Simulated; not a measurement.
# SnGdPt, ωPBEh: a self-consistent calculation at fixed positions

Program: an electronic-structure code (development build), plane waves with its own PAW datasets. The cell is a known structure type with other elements put in, at an estimated volume. It was generated, and needn't be a real material.

## Input

Lengths are in Å, energies in eV and positions fractional. Keys for the starting density, mixing and convergence are left out.

```yaml
crystal:
  lattice:
    - [0.0, 3.440416, 3.440416]
    - [3.440416, 0.0, 3.440416]
    - [3.440416, 3.440416, 0.0]
  atoms:
    - { symbol: Sn, position: [0.5, 0.5, 0.5], spin: 0.0 }
    - { symbol: Gd, position: [0.0, 0.0, 0.0], spin: 7.0 }
    - { symbol: Pt, position: [0.25, 0.25, 0.25], spin: 0.0 }
kpoints:
  mp_grid: { grid: [3, 3, 3], shift: [0, 0, 0] }
magnetization:
  spin_polarized: true
scf:
  occupations: { method: fermi_dirac }
hamiltonian:
  pseudopotentials: { kind: paw }
  xc: wpbeh
basis:
  ecutwfc: 420
```

## Result

The hybrid ran on the mesh above. Its free energy and density were then corrected to a 5×5×5 mesh, by adding the change that a PBE run showed between the two meshes.

- Free energy: -27870.5617 eV per cell, -9290.1872 eV per atom (its zero depends on the PAW datasets)
- Valence electrons: 50
- k-points at the start of the run: 4
- Spin: collinear
- Total spin moment of the cell: about 7.6 μB

Electrons near each atom are the smooth valence density's integral over a sphere (radii in Å: Sn 1.40, Gd 1.40, Pt 1.40). The spheres may overlap, only waves up to 11 Å⁻¹ are summed, and the values aren't ionic charges. The spin moments are the program's own, from other spheres that don't overlap.

| Atom | Electrons | Spin moment, μB |
|---|---|---|
| Sn 1 | 12.18 | 0.09 |
| Gd 2 | 15.60 | 7.17 |
| Pt 3 | 16.99 | 0.04 |

Long-wave Fourier components of the smooth valence density, as the integral over the cell of the density times exp(-iG·r), in electrons:

| h k l | d, Å | Re | Im |
|---|---|---|---|
| 0 1 0 | 3.973 | 2.65 | -13.5 |
| 1 0 0 | 3.973 | 2.65 | -13.5 |
| 1 1 1 | 3.973 | 2.65 | 13.5 |
| 0 0 1 | 3.973 | 2.65 | -13.5 |
| 0 1 1 | 3.440 | 8.34 | 0.00 |
| 1 0 1 | 3.440 | 8.34 | 0.00 |
| 1 1 0 | 3.440 | 8.34 | 0.00 |
| 1 1 2 | 2.433 | 23.6 | 0.00 |
| 1 2 1 | 2.433 | 23.6 | 0.00 |
| 1 -1 0 | 2.433 | 23.6 | 0.00 |
| 2 1 1 | 2.433 | 23.6 | 0.00 |
| 0 1 -1 | 2.433 | 23.6 | 0.00 |
| 1 0 -1 | 2.433 | 23.6 | 0.00 |
| 0 2 1 | 2.075 | 1.41 | 6.67 |

This state isn't known to be the ground state. The atoms' spin moments are those before the correction to the finer mesh.
